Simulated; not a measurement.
# Ge6Lu6Ir3Ru, r2SCAN: a self-consistent calculation at fixed positions

Program: an electronic-structure code (development build), plane waves with its own PAW datasets. The cell is a crystal's, with a point defect. It was generated, and needn't be a real material.

## Input

Lengths are in Å, energies in eV and positions fractional. Keys for the starting density, mixing and convergence are left out.

```yaml
crystal:
  lattice:
    - [4.307702, 0.018503, -0.016323]
    - [2.131744, -5.079663, -0.018075]
    - [0.053538, -0.027217, -14.103668]
  atoms:
    - { symbol: Ge, position: [0.861441, 0.303481, 0.750393] }
    - { symbol: Ge, position: [0.116447, 0.704191, 0.252133] }
    - { symbol: Lu, position: [0.366579, 0.18081, 0.896571] }
    - { symbol: Lu, position: [0.618984, 0.827522, 0.389882] }
    - { symbol: Lu, position: [0.549458, 0.836235, 0.11005] }
    - { symbol: Lu, position: [0.474403, 0.165505, 0.597807] }
    - { symbol: Ir, position: [0.650656, 0.605382, 0.898923] }
    - { symbol: Ru, position: [0.310341, 0.346994, 0.399037] }
    - { symbol: Ir, position: [0.272568, 0.445305, 0.099286] }
    - { symbol: Ir, position: [0.696672, 0.627578, 0.604161] }
    - { symbol: Ge, position: [0.172459, 0.747128, 0.96822] }
    - { symbol: Ge, position: [0.894998, 0.224702, 0.46265] }
    - { symbol: Ge, position: [0.855348, 0.217459, 0.030368] }
    - { symbol: Ge, position: [0.109417, 0.776595, 0.53405] }
    - { symbol: Lu, position: [0.103267, 0.695037, 0.745181] }
    - { symbol: Lu, position: [0.862481, 0.30758, 0.235198] }
kpoints:
  mp_grid: { grid: [5, 4, 2], shift: [0.0, 0.5, 0.5] }
magnetization:
  spin_polarized: false
scf:
  occupations: { method: fermi_dirac }
  lower_state_search: "off"
hamiltonian:
  pseudopotentials: { kind: paw }
  xc: r2scan
basis:
  ecutwfc: 500
```

## Result

- Free energy: -156028.5067 eV per cell, -9751.7817 eV per atom (its zero depends on the PAW datasets)
- Energy extrapolated to zero smearing: -156028.3943 eV per cell
- Valence electrons: 301
- k-points at the start of the run: 20
- Spin: not polarised

Electrons near each atom are the smooth valence density's integral over a sphere (radii in Å: Ge 1.40, Lu 1.40, Ir 1.40, Ru 1.40). The spheres may overlap, only waves up to 11 Å⁻¹ are summed, and the values aren't ionic charges.

| Atom | Electrons |
|---|---|
| Ge 1 | 13.20 |
| Ge 2 | 13.23 |
| Lu 3 | 22.92 |
| Lu 4 | 22.97 |
| Lu 5 | 22.95 |
| Lu 6 | 22.98 |
| Ir 7 | 16.32 |
| Ru 8 | 15.34 |
| Ir 9 | 16.25 |
| Ir 10 | 16.18 |
| Ge 11 | 13.78 |
| Ge 12 | 13.43 |
| Ge 13 | 13.25 |
| Ge 14 | 13.35 |
| Lu 15 | 22.93 |
| Lu 16 | 22.92 |

Long-wave Fourier components of the smooth valence density, as its integral over the cell times exp(-iG·r), in electrons:

| h k l | d, Å | Re | Im |
|---|---|---|---|
| 0 0 1 | 14.103 | 2.09 | -1.38 |
| 0 0 2 | 7.052 | 15.9 | -4.89 |
| 0 1 0 | 5.089 | -16.9 | 2.99 |
| 0 1 1 | 4.793 | -9.85 | -2.08 |
| 0 1 -1 | 4.781 | -7.35 | 3.35 |
| 0 0 3 | 4.701 | -3.42 | 2.06 |
| 0 1 2 | 4.134 | 30.3 | -1.97 |
| 0 1 -2 | 4.119 | 18.0 | -6.21 |
| 1 0 0 | 3.979 | -10.2 | 2.97 |
| 1 1 0 | 3.955 | -18.1 | 2.24 |
| 1 0 1 | 3.835 | 10.7 | -15.6 |
| 1 0 -1 | 3.824 | -16.4 | -15.8 |
| 1 1 1 | 3.816 | -9.59 | -12.0 |
| 1 1 -1 | 3.799 | 28.2 | -15.2 |

This state isn't known to be the ground state.
